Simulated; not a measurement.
# H4O4Pb4Br4, PBE: a self-consistent calculation at fixed positions

Program: an electronic-structure code (development build), plane waves with its own PAW datasets. The cell is strained, with displaced atoms. It was generated, and needn't be a real material.

## Input

Lengths are in Å, energies in eV and positions fractional. Keys for the starting density, mixing and convergence are left out.

```yaml
crystal:
  lattice:
    - [7.52272, -0.097156, -0.148997]
    - [-0.053741, 4.03169, 0.055574]
    - [-0.202028, 0.136227, 10.182903]
  atoms:
    - { symbol: H, position: [0.298257, 0.24012, 0.389019] }
    - { symbol: H, position: [0.206376, 0.751454, 0.883933] }
    - { symbol: H, position: [0.801221, 0.248729, 0.116908] }
    - { symbol: H, position: [0.703358, 0.757586, 0.615327] }
    - { symbol: O, position: [0.382457, 0.25315, 0.463296] }
    - { symbol: O, position: [0.122676, 0.751745, 0.961836] }
    - { symbol: O, position: [0.878391, 0.25459, 0.034743] }
    - { symbol: O, position: [0.614514, 0.742243, 0.534046] }
    - { symbol: Pb, position: [0.196483, 0.258644, 0.080274] }
    - { symbol: Pb, position: [0.299021, 0.748178, 0.583276] }
    - { symbol: Pb, position: [0.697903, 0.251947, 0.416919] }
    - { symbol: Pb, position: [0.810517, 0.746135, 0.920477] }
    - { symbol: Br, position: [0.058292, 0.744422, 0.320831] }
    - { symbol: Br, position: [0.445205, 0.255249, 0.81647] }
    - { symbol: Br, position: [0.553728, 0.744739, 0.17581] }
    - { symbol: Br, position: [0.945734, 0.260064, 0.681081] }
kpoints:
  mp_grid: { grid: [3, 5, 2], shift: [0.5, 0.0, 0.5] }
magnetization:
  spin_polarized: false
scf:
  occupations: { method: fermi_dirac }
  lower_state_search: "off"
hamiltonian:
  pseudopotentials: { kind: paw }
  xc: pbe
basis:
  ecutwfc: 420
```

## Result

- Free energy: -61098.2051 eV per cell, -3818.6378 eV per atom (its zero depends on the PAW datasets)
- Energy extrapolated to zero smearing: -61098.2051 eV per cell
- Valence electrons: 112
- k-points at the start of the run: 15
- Spin: not polarised

Electrons near each atom are the smooth valence density's integral over a sphere (radii in Å: H 0.66, O 0.95, Pb 1.40, Br 1.40). The spheres may overlap, only waves up to 11 Å⁻¹ are summed, and the values aren't ionic charges.

| Atom | Electrons |
|---|---|
| H 1 | 1.05 |
| H 2 | 0.89 |
| H 3 | 0.88 |
| H 4 | 0.87 |
| O 5 | 5.81 |
| O 6 | 5.77 |
| O 7 | 5.77 |
| O 8 | 5.74 |
| Pb 9 | 11.82 |
| Pb 10 | 11.81 |
| Pb 11 | 11.80 |
| Pb 12 | 11.85 |
| Br 13 | 6.05 |
| Br 14 | 6.05 |
| Br 15 | 6.05 |
| Br 16 | 6.05 |

Long-wave Fourier components of the smooth valence density, as its integral over the cell times exp(-iG·r), in electrons:

| h k l | d, Å | Re | Im |
|---|---|---|---|
| 0 0 1 | 10.174 | 0.22 | 0.18 |
| 1 0 0 | 7.516 | 0.53 | -0.57 |
| 1 0 -1 | 6.162 | 20.5 | -0.26 |
| 1 0 1 | 5.936 | 21.5 | 0.53 |
| 0 0 2 | 5.087 | 29.2 | 0.08 |
| 1 0 -2 | 4.292 | 18.4 | -0.35 |
| 1 0 2 | 4.138 | -17.5 | 0.61 |
| 0 1 0 | 4.030 | -2.04 | 0.01 |
| 0 1 1 | 3.781 | -9.38 | 0.20 |
| 2 0 0 | 3.758 | -16.3 | 0.29 |
| 0 1 -1 | 3.713 | 9.11 | 0.11 |
| 1 -1 0 | 3.590 | -0.69 | -0.42 |
| 2 0 -1 | 3.571 | 14.1 | 0.46 |
| 1 1 0 | 3.514 | 0.49 | 0.36 |

This state isn't known to be the ground state.
